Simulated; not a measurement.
# Cd2O2Pr2, a composed functional: a self-consistent calculation at fixed positions

Program: an electronic-structure code (development build), plane waves with its own PAW datasets. The cell is a known structure type with other elements put in, at an estimated volume. It was generated, and needn't be a real material.

## Input

Lengths are in Å, energies in eV and positions fractional. Keys for the starting density, mixing and convergence are left out.

```yaml
crystal:
  lattice:
    - [3.997856, 0.0, 0.0]
    - [0.0, 3.997856, 0.0]
    - [0.0, 0.0, 6.776366]
  atoms:
    - { symbol: Cd, position: [0.0, 0.5, 0.635] }
    - { symbol: Cd, position: [0.5, 0.0, 0.365] }
    - { symbol: O, position: [0.0, 0.0, 0.0] }
    - { symbol: O, position: [0.5, 0.5, 0.0] }
    - { symbol: Pr, position: [0.0, 0.5, 0.18], spin: 2.0 }
    - { symbol: Pr, position: [0.5, 0.0, 0.82], spin: -2.0 }
kpoints:
  mp_grid: { grid: [5, 5, 3], shift: [0, 0, 0] }
magnetization:
  spin_polarized: true
scf:
  occupations: { method: fermi_dirac }
hamiltonian:
  pseudopotentials: { kind: paw }
  xc:
    exchange: pbe
    correlation: pbe
    exx: [{ coeff: 0.348, omega: 0.574 }, { coeff: 0.126 }]
basis:
  ecutwfc: 420
```

## Result

- Free energy: -31534.2241 eV per cell, -5255.7040 eV per atom (its zero depends on the PAW datasets)
- Energy extrapolated to zero smearing: -31534.1993 eV per cell
- Valence electrons: 78
- k-points at the start of the run: 12
- Spin: collinear
- Total spin moment of the cell: about 0.0 μB

Electrons near each atom are the smooth valence density's integral over a sphere (radii in Å: Cd 1.40, O 0.95, Pr 1.40). The spheres may overlap, only waves up to 11 Å⁻¹ are summed, and the values aren't ionic charges. The spin moments are the program's own, from other spheres that don't overlap.

| Atom | Electrons | Spin moment, μB |
|---|---|---|
| Cd 1 | 18.87 | -0.01 |
| Cd 2 | 18.87 | 0.01 |
| O 3 | 5.76 | 0.00 |
| O 4 | 5.76 | 0.00 |
| Pr 5 | 10.53 | 1.91 |
| Pr 6 | 10.53 | -1.91 |

Long-wave Fourier components of the smooth valence density, as its integral over the cell times exp(-iG·r), in electrons:

| h k l | d, Å | Re | Im |
|---|---|---|---|
| 0 0 1 | 6.776 | -3.67 | 0.00 |
| 0 1 1 | 3.443 | 0.00 | -9.90 |
| 0 1 -1 | 3.443 | 0.00 | 9.90 |
| 1 0 1 | 3.443 | 0.00 | 9.90 |
| 1 0 -1 | 3.443 | 0.00 | -9.90 |
| 0 0 2 | 3.388 | -2.11 | 0.00 |
| 1 1 0 | 2.827 | -27.2 | 0.00 |
| 1 -1 0 | 2.827 | -27.2 | 0.00 |
| 1 1 1 | 2.609 | 20.3 | 0.00 |
| 1 1 -1 | 2.609 | 20.3 | 0.00 |
| 1 -1 1 | 2.609 | 20.3 | 0.00 |
| 1 -1 -1 | 2.609 | 20.3 | 0.00 |
| 0 1 2 | 2.585 | 0.00 | 30.7 |
| 0 1 -2 | 2.585 | 0.00 | -30.7 |

This state isn't known to be the ground state. An open f shell has many self-consistent states, and a run often ends in a higher one.
